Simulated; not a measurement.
# Al2Lu, a composed functional: a self-consistent calculation at fixed positions

Program: an electronic-structure code (development build), plane waves with its own PAW datasets. The cell is a known structure type with other elements put in, at an estimated volume, with no exact symmetry. It was generated, and needn't be a real material.

## Input

Lengths are in Å, energies in eV and positions fractional. Keys for the starting density, mixing and convergence are left out.

```yaml
crystal:
  lattice:
    - [4.28331702, 0.02977031, 0.03403526]
    - [-2.11587629, 3.72276269, -0.00288167]
    - [0.03228284, 0.01548203, 4.07800694]
  atoms:
    - { symbol: Al, position: [0.3139, 0.695272, 0.440468] }
    - { symbol: Al, position: [0.691428, 0.39746, 0.448842] }
    - { symbol: Lu, position: [0.982088, 0.952802, 0.037508] }
kpoints:
  mp_grid: { grid: [5, 5, 5], shift: [0.5, 0.5, 0.0] }
magnetization:
  spin_polarized: false
scf:
  occupations: { method: fermi_dirac }
  lower_state_search: "off"
hamiltonian:
  pseudopotentials: { kind: paw }
  xc: { exchange: { slater: 0.39, rpw86: 0.61 }, correlation: lda }
basis:
  ecutwfc: 420
```

## Result

- Free energy: -15817.4663 eV per cell, -5272.4888 eV per atom (its zero depends on the PAW datasets)
- Energy extrapolated to zero smearing: -15817.4395 eV per cell
- Valence electrons: 31
- k-points at the start of the run: 63
- Spin: not polarised

Electrons near each atom are the smooth valence density's integral over a sphere (radii in Å: Al 1.40, Lu 1.40). The spheres may overlap, only waves up to 11 Å⁻¹ are summed, and the values aren't ionic charges.

| Atom | Electrons |
|---|---|
| Al 1 | 2.36 |
| Al 2 | 2.38 |
| Lu 3 | 22.92 |

Long-wave Fourier components of the smooth valence density, as its integral over the cell times exp(-iG·r), in electrons:

| h k l | d, Å | Re | Im |
|---|---|---|---|
| 0 0 1 | 4.077 | 16.9 | -5.63 |
| 1 0 0 | 3.738 | 18.3 | 2.18 |
| 0 1 0 | 3.737 | 17.1 | 6.05 |
| 1 -1 0 | 3.694 | 17.7 | -3.85 |
| 1 0 1 | 2.780 | 16.5 | -1.92 |
| 0 1 1 | 2.765 | 16.8 | 1.01 |
| 1 -1 1 | 2.751 | 15.1 | -6.35 |
| 0 1 -1 | 2.745 | 14.2 | 7.93 |
| 1 0 -1 | 2.732 | 15.4 | 5.41 |
| 1 -1 -1 | 2.724 | 16.5 | 0.81 |
| 1 1 0 | 2.167 | 12.3 | 5.44 |
| 2 -1 0 | 2.141 | 13.1 | -1.02 |
| 1 -2 0 | 2.141 | 11.7 | -6.28 |
| 0 0 2 | 2.039 | 11.3 | -5.85 |

This state isn't known to be the ground state.
